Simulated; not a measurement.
# Na2Si2As2, r2SCAN: a self-consistent calculation at fixed positions

Program: an electronic-structure code (development build), plane waves with its own PAW datasets. The cell is a known structure type with other elements put in, at an estimated volume. It was generated, and needn't be a real material.

## Input

Lengths are in Å, energies in eV and positions fractional. Keys for the starting density, mixing and convergence are left out.

```yaml
crystal:
  lattice:
    - [4.285913, 0.0, 0.0]
    - [0.0, 4.285913, 0.0]
    - [0.0, 0.0, 7.644447]
  atoms:
    - { symbol: Na, position: [0.25, 0.25, 0.618] }
    - { symbol: Na, position: [0.75, 0.75, 0.382] }
    - { symbol: Si, position: [0.25, 0.25, 0.217] }
    - { symbol: Si, position: [0.75, 0.75, 0.783] }
    - { symbol: As, position: [0.75, 0.25, 0.0] }
    - { symbol: As, position: [0.25, 0.75, 0.0] }
kpoints:
  mp_grid: { grid: [4, 4, 3], shift: [0.0, 0.0, 0.0] }
magnetization:
  spin_polarized: false
scf:
  occupations: { method: fermi_dirac, width: 0.0114 }
  lower_state_search: "off"
hamiltonian:
  pseudopotentials: { kind: paw }
  xc: r2scan
basis:
  ecutwfc: 500
```

## Result

- Free energy: -13983.0866 eV per cell, -2330.5144 eV per atom (its zero depends on the PAW datasets)
- Energy extrapolated to zero smearing: -13983.0865 eV per cell
- Valence electrons: 56
- k-points at the start of the run: 12
- Spin: not polarised

Electrons near each atom are the smooth valence density's integral over a sphere (radii in Å: Na 1.40, Si 1.40, As 1.40). The spheres may overlap, only waves up to 11 Å⁻¹ are summed, and the values aren't ionic charges.

| Atom | Electrons |
|---|---|
| Na 1 | 8.22 |
| Na 2 | 8.22 |
| Si 3 | 3.03 |
| Si 4 | 3.03 |
| As 5 | 13.92 |
| As 6 | 13.92 |

Long-wave Fourier components of the smooth valence density, as its integral over the cell times exp(-iG·r), in electrons:

| h k l | d, Å | Re | Im |
|---|---|---|---|
| 0 0 1 | 7.644 | 16.9 | 0.00 |
| 0 0 2 | 3.822 | 20.8 | 0.00 |
| 0 1 1 | 3.738 | 6.27 | 0.00 |
| 0 1 -1 | 3.738 | -6.27 | 0.00 |
| 1 0 1 | 3.738 | 6.27 | 0.00 |
| 1 0 -1 | 3.738 | -6.27 | 0.00 |
| 1 1 0 | 3.031 | 4.78 | 0.00 |
| 1 -1 0 | 3.031 | -4.78 | 0.00 |
| 0 1 2 | 2.853 | -13.6 | 0.00 |
| 0 1 -2 | 2.853 | 13.6 | 0.00 |
| 1 0 2 | 2.853 | -13.6 | 0.00 |
| 1 0 -2 | 2.853 | 13.6 | 0.00 |
| 1 1 1 | 2.817 | 28.5 | 0.00 |
| 1 1 -1 | 2.817 | 28.5 | 0.00 |

This state isn't known to be the ground state.
